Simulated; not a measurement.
# Cr2Cl4, r2SCAN: a self-consistent calculation at fixed positions

Program: an electronic-structure code (development build), plane waves with its own PAW datasets. The cell is strained, with displaced atoms. It was generated, and needn't be a real material.

## Input

Lengths are in Å, energies in eV and positions fractional. Keys for the starting density, mixing and convergence are left out.

```yaml
crystal:
  lattice:
    - [6.425771, 0.029152, 0.198906]
    - [0.026228, 5.852736, 0.001423]
    - [0.104545, 0.000831, 3.539717]
  atoms:
    - { symbol: Cr, position: [0.002716, 0.002098, 0.025574] }
    - { symbol: Cr, position: [0.505276, 0.508389, 0.501793] }
    - { symbol: Cl, position: [0.366264, 0.275656, 0.022998] }
    - { symbol: Cl, position: [0.653349, 0.746449, 0.013577] }
    - { symbol: Cl, position: [0.872343, 0.204891, 0.49507] }
    - { symbol: Cl, position: [0.142685, 0.745416, 0.494631] }
kpoints:
  mp_grid: { grid: [3, 3, 5], shift: [0.5, 0.0, 0.5] }
magnetization:
  spin_polarized: false
scf:
  occupations: { method: fermi_dirac }
  lower_state_search: "off"
hamiltonian:
  pseudopotentials: { kind: paw }
  xc: r2scan
basis:
  ecutwfc: 500
```

## Result

- Free energy: -11101.7819 eV per cell, -1850.2970 eV per atom (its zero depends on the PAW datasets)
- Energy extrapolated to zero smearing: -11101.5640 eV per cell
- Valence electrons: 56
- k-points at the start of the run: 23
- Spin: not polarised

Electrons near each atom are the smooth valence density's integral over a sphere (radii in Å: Cr 1.40, Cl 1.28). The spheres may overlap, only waves up to 11 Å⁻¹ are summed, and the values aren't ionic charges.

| Atom | Electrons |
|---|---|
| Cr 1 | 13.17 |
| Cr 2 | 12.98 |
| Cl 3 | 6.25 |
| Cl 4 | 6.25 |
| Cl 5 | 6.33 |
| Cl 6 | 6.24 |

Long-wave Fourier components of the smooth valence density, as the integral over the cell of the density times exp(-iG·r), in electrons:

| h k l | d, Å | Re | Im |
|---|---|---|---|
| 1 0 0 | 6.417 | 0.50 | 0.27 |
| 0 1 0 | 5.853 | 0.41 | 0.81 |
| 1 1 0 | 4.344 | 23.3 | 0.60 |
| 1 -1 0 | 4.305 | 24.1 | 1.61 |
| 0 0 1 | 3.535 | -0.18 | -2.82 |
| 2 0 0 | 3.208 | 16.8 | -0.63 |
| 1 0 1 | 3.178 | 9.32 | -1.17 |
| 0 1 1 | 3.026 | 16.8 | -2.26 |
| 0 1 -1 | 3.026 | 17.2 | 0.84 |
| 1 0 -1 | 3.020 | 9.72 | 1.33 |
| 0 2 0 | 2.926 | 5.66 | -2.33 |
| 2 1 0 | 2.824 | 12.4 | -0.22 |
| 2 -1 0 | 2.803 | -12.0 | 1.89 |
| 1 1 1 | 2.798 | -9.49 | -0.53 |

This state isn't known to be the ground state. Spin polarisation was switched off, and a magnetic state may lie much lower.
